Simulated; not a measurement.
# AuZnNdO2Ni, r2SCAN +U: a self-consistent calculation at fixed positions

Program: an electronic-structure code (development build), plane waves with its own PAW datasets. The cell is a stack of two films. It was generated, and needn't be a real material.

## Input

Lengths are in Å, energies in eV and positions fractional. Keys for the starting density, mixing and convergence are left out.

```yaml
crystal:
  lattice:
    - [3.233845, 0.00208, 0.000591]
    - [0.002709, 4.203406, -0.002394]
    - [0.001222, -0.0038, 6.666025]
  atoms:
    - { symbol: Au, position: [0.697711, 0.38025, 0.178243], spin: 0.0 }
    - { symbol: Zn, position: [0.228929, 0.889903, 0.160152], spin: 0.0 }
    - { symbol: Nd, position: [0.325649, 0.500283, 0.806338], spin: 3.0 }
    - { symbol: O, position: [0.85181, 0.00515, 0.813715], spin: 0.0 }
    - { symbol: O, position: [0.875186, 0.504016, 0.519266], spin: 0.0 }
    - { symbol: Ni, position: [0.854626, 0.994384, 0.514859], spin: -2.0 }
kpoints:
  mp_grid: { grid: [6, 4, 3], shift: [0.5, 0.5, 0.0] }
magnetization:
  spin_polarized: true
scf:
  occupations: { method: fermi_dirac }
hamiltonian:
  pseudopotentials: { kind: paw }
  xc: r2scan
  hubbard:
    projectors: all-electron-ortho-atomic
    sites: [{ species: Ni, l: d, u_eff: 3.4 }]
basis:
  ecutwfc: 500
```

## Result

- Free energy: -30817.6847 eV per cell, -5136.2808 eV per atom (its zero depends on the PAW datasets)
- Energy extrapolated to zero smearing: -30817.6573 eV per cell
- Valence electrons: 75
- k-points at the start of the run: 36
- Spin: collinear
- Total spin moment of the cell: about 1.9 μB

Electrons near each atom are the smooth valence density's integral over a sphere (radii in Å: Au 1.40, Zn 1.40, Nd 1.40, O 0.95, Ni 1.38). The spheres may overlap, only waves up to 11 Å⁻¹ are summed, and the values aren't ionic charges. The spin moments are the program's own, from other spheres that don't overlap.

| Atom | Electrons | Spin moment, μB |
|---|---|---|
| Au 1 | 17.97 | -0.01 |
| Zn 2 | 11.28 | 0.01 |
| Nd 3 | 11.51 | 2.98 |
| O 4 | 5.62 | -0.07 |
| O 5 | 5.64 | -0.03 |
| Ni 6 | 17.44 | -1.24 |

Eigenvalues of the Hubbard occupation matrices (spin up; spin down):

- Ni 6 3d: 0.14 0.56 0.98 0.99 0.99; 0.97 0.98 0.99 0.99 0.99

Long-wave Fourier components of the smooth valence density, as its integral over the cell times exp(-iG·r), in electrons:

| h k l | d, Å | Re | Im |
|---|---|---|---|
| 0 0 1 | 6.666 | -2.82 | -6.25 |
| 0 1 0 | 4.203 | 3.01 | -3.30 |
| 0 1 -1 | 3.557 | -7.66 | -2.34 |
| 0 1 1 | 3.554 | -14.0 | -0.85 |
| 0 0 2 | 3.333 | -1.97 | -13.7 |
| 1 0 0 | 3.234 | 8.50 | 14.9 |
| 1 0 1 | 2.910 | -8.90 | -10.4 |
| 1 0 -1 | 2.909 | -15.6 | -17.0 |
| 0 1 -2 | 2.613 | 12.5 | 4.18 |
| 0 1 2 | 2.610 | 10.8 | 1.39 |
| 1 1 0 | 2.565 | 23.7 | 5.36 |
| 1 -1 0 | 2.562 | 1.77 | -0.88 |
| 1 1 -1 | 2.394 | 19.1 | -1.75 |
| 1 1 1 | 2.393 | -11.4 | -16.4 |

This state isn't known to be the ground state. An open f shell has many self-consistent states, and a run often ends in a higher one.
